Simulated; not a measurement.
# Pt4V2Ca4, PBEsol: a self-consistent calculation at fixed positions

Program: an electronic-structure code (development build), plane waves with its own PAW datasets. The cell is a known structure type with other elements put in, at an estimated volume. It was generated, and needn't be a real material.

## Input

Lengths are in Å, energies in eV and positions fractional. Keys for the starting density, mixing and convergence are left out.

```yaml
crystal:
  lattice:
    - [4.919963, 2.881069, 0.0]
    - [4.919963, -2.881069, 0.0]
    - [1.598486, 0.0, -7.592591]
  atoms:
    - { symbol: Pt, position: [0.26294, 0.99504, 0.99585] }
    - { symbol: Pt, position: [0.00496, 0.73706, 0.50415] }
    - { symbol: Pt, position: [0.73706, 0.00496, 0.00415] }
    - { symbol: Pt, position: [0.99504, 0.26294, 0.49585] }
    - { symbol: V, position: [0.1086, 0.8914, 0.75] }
    - { symbol: V, position: [0.8914, 0.1086, 0.25] }
    - { symbol: Ca, position: [0.48166, 0.21886, 0.64868] }
    - { symbol: Ca, position: [0.78114, 0.51834, 0.85132] }
    - { symbol: Ca, position: [0.51834, 0.78114, 0.35132] }
    - { symbol: Ca, position: [0.21886, 0.48166, 0.14868] }
kpoints:
  mp_grid: { grid: [4, 4, 3], shift: [0.5, 0.5, 0.5] }
magnetization:
  spin_polarized: false
scf:
  occupations: { method: methfessel_paxton, width: 0.1229 }
  lower_state_search: "off"
hamiltonian:
  pseudopotentials: { kind: paw }
  xc: pbesol
basis:
  ecutwfc: 420
```

## Result

- Free energy: -62485.8845 eV per cell, -6248.5884 eV per atom (its zero depends on the PAW datasets)
- Energy extrapolated to zero smearing: -62485.8850 eV per cell
- Valence electrons: 138
- k-points at the start of the run: 16
- Spin: not polarised

Electrons near each atom are the smooth valence density's integral over a sphere (radii in Å: Pt 1.40, V 1.40, Ca 1.40). The spheres may overlap, only waves up to 11 Å⁻¹ are summed, and the values aren't ionic charges.

| Atom | Electrons |
|---|---|
| Pt 1 | 17.05 |
| Pt 2 | 17.05 |
| Pt 3 | 17.05 |
| Pt 4 | 17.05 |
| V 5 | 12.25 |
| V 6 | 12.25 |
| Ca 7 | 8.51 |
| Ca 8 | 8.51 |
| Ca 9 | 8.51 |
| Ca 10 | 8.51 |

Long-wave Fourier components of the smooth valence density, as its integral over the cell times exp(-iG·r), in electrons:

| h k l | d, Å | Re | Im |
|---|---|---|---|
| 0 1 0 | 4.944 | 31.7 | 0.00 |
| 1 0 0 | 4.944 | 31.7 | 0.00 |
| 1 1 0 | 4.814 | 9.08 | 0.00 |
| 0 1 1 | 4.360 | 16.6 | 0.00 |
| 1 0 1 | 4.360 | -16.6 | 0.00 |
| 0 1 -1 | 3.956 | 22.7 | 0.00 |
| 1 0 -1 | 3.956 | -22.7 | 0.00 |
| 0 0 2 | 3.796 | 24.9 | 0.00 |
| 1 1 2 | 3.334 | 6.83 | 0.00 |
| 0 1 2 | 3.178 | -0.90 | 0.00 |
| 1 0 2 | 3.178 | -0.90 | 0.00 |
| 1 -1 0 | 2.881 | -2.98 | 0.00 |
| 0 1 -2 | 2.868 | 19.3 | 0.00 |
| 1 0 -2 | 2.868 | 19.3 | 0.00 |

This state isn't known to be the ground state.
